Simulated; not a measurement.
# Ag8Lu2, r2SCAN: a self-consistent calculation at fixed positions

Program: an electronic-structure code (development build), plane waves with its own PAW datasets. The cell is a slab in vacuum. It was generated, and needn't be a real material.

## Input

Lengths are in Å, energies in eV and positions fractional. Keys for the starting density, mixing and convergence are left out.

```yaml
crystal:
  lattice:
    - [8.123858, 0.0, 0.0]
    - [-1.745662, -5.070185, 0.0]
    - [0.0, 0.0, 21.5347813]
  atoms:
    - { symbol: Ag, position: [0.545684, 0.688474, 0.47011404] }
    - { symbol: Ag, position: [0.122316, 0.827436, 0.59726879] }
    - { symbol: Ag, position: [0.20009, 0.889171, 0.44640477] }
    - { symbol: Ag, position: [0.818468, 0.977261, 0.56883747] }
    - { symbol: Ag, position: [0.843192, 0.478746, 0.47912538] }
    - { symbol: Ag, position: [0.508592, 0.692886, 0.6052897] }
    - { symbol: Ag, position: [0.550673, 0.216208, 0.3947103] }
    - { symbol: Ag, position: [0.140878, 0.272977, 0.52481203] }
    - { symbol: Lu, position: [0.909401, 0.9968, 0.43572358] }
    - { symbol: Lu, position: [0.502351, 0.163537, 0.52460074] }
kpoints:
  mp_grid: { grid: [3, 4, 1], shift: [0.0, 0.0, 0.0] }
magnetization:
  spin_polarized: false
scf:
  occupations: { method: fermi_dirac }
  lower_state_search: "off"
hamiltonian:
  pseudopotentials: { kind: paw }
  xc: r2scan
efield:
  axis: 3
  dipole_correction: true
basis:
  ecutwfc: 500
```

## Result

- Free energy: -90312.8753 eV per cell, -9031.2875 eV per atom (its zero depends on the PAW datasets)
- Energy extrapolated to zero smearing: -90312.7919 eV per cell
- Valence electrons: 202
- k-points at the start of the run: 7
- Spin: not polarised

Electrons near each atom are the smooth valence density's integral over a sphere (radii in Å: Ag 1.40, Lu 1.40). The spheres may overlap, only waves up to 11 Å⁻¹ are summed, and the values aren't ionic charges.

| Atom | Electrons |
|---|---|
| Ag 1 | 18.06 |
| Ag 2 | 17.88 |
| Ag 3 | 18.07 |
| Ag 4 | 18.06 |
| Ag 5 | 18.08 |
| Ag 6 | 17.99 |
| Ag 7 | 17.95 |
| Ag 8 | 18.04 |
| Lu 9 | 22.82 |
| Lu 10 | 22.75 |

Long-wave Fourier components of the smooth valence density, as its integral over the cell times exp(-iG·r), in electrons:

| h k l | d, Å | Re | Im |
|---|---|---|---|
| 0 0 1 | 21.535 | -183 | 3.54 |
| 0 0 2 | 10.767 | 133 | -3.83 |
| 1 0 0 | 7.681 | -8.64 | 12.2 |
| 1 0 1 | 7.235 | 13.0 | -10.9 |
| 1 0 -1 | 7.235 | -1.51 | -12.0 |
| 0 0 3 | 7.178 | -70.9 | -0.52 |
| 1 0 2 | 6.253 | -10.8 | 9.67 |
| 1 0 -2 | 6.253 | 12.3 | 8.78 |
| 0 0 4 | 5.384 | 16.0 | 8.33 |
| 1 0 3 | 5.245 | 5.49 | -9.76 |
| 1 0 -3 | 5.245 | -17.4 | -2.21 |
| 0 1 0 | 5.070 | 41.5 | 5.55 |
| 1 -1 0 | 5.055 | 13.7 | -10.6 |
| 0 1 1 | 4.935 | -53.3 | -4.60 |

This state isn't known to be the ground state.
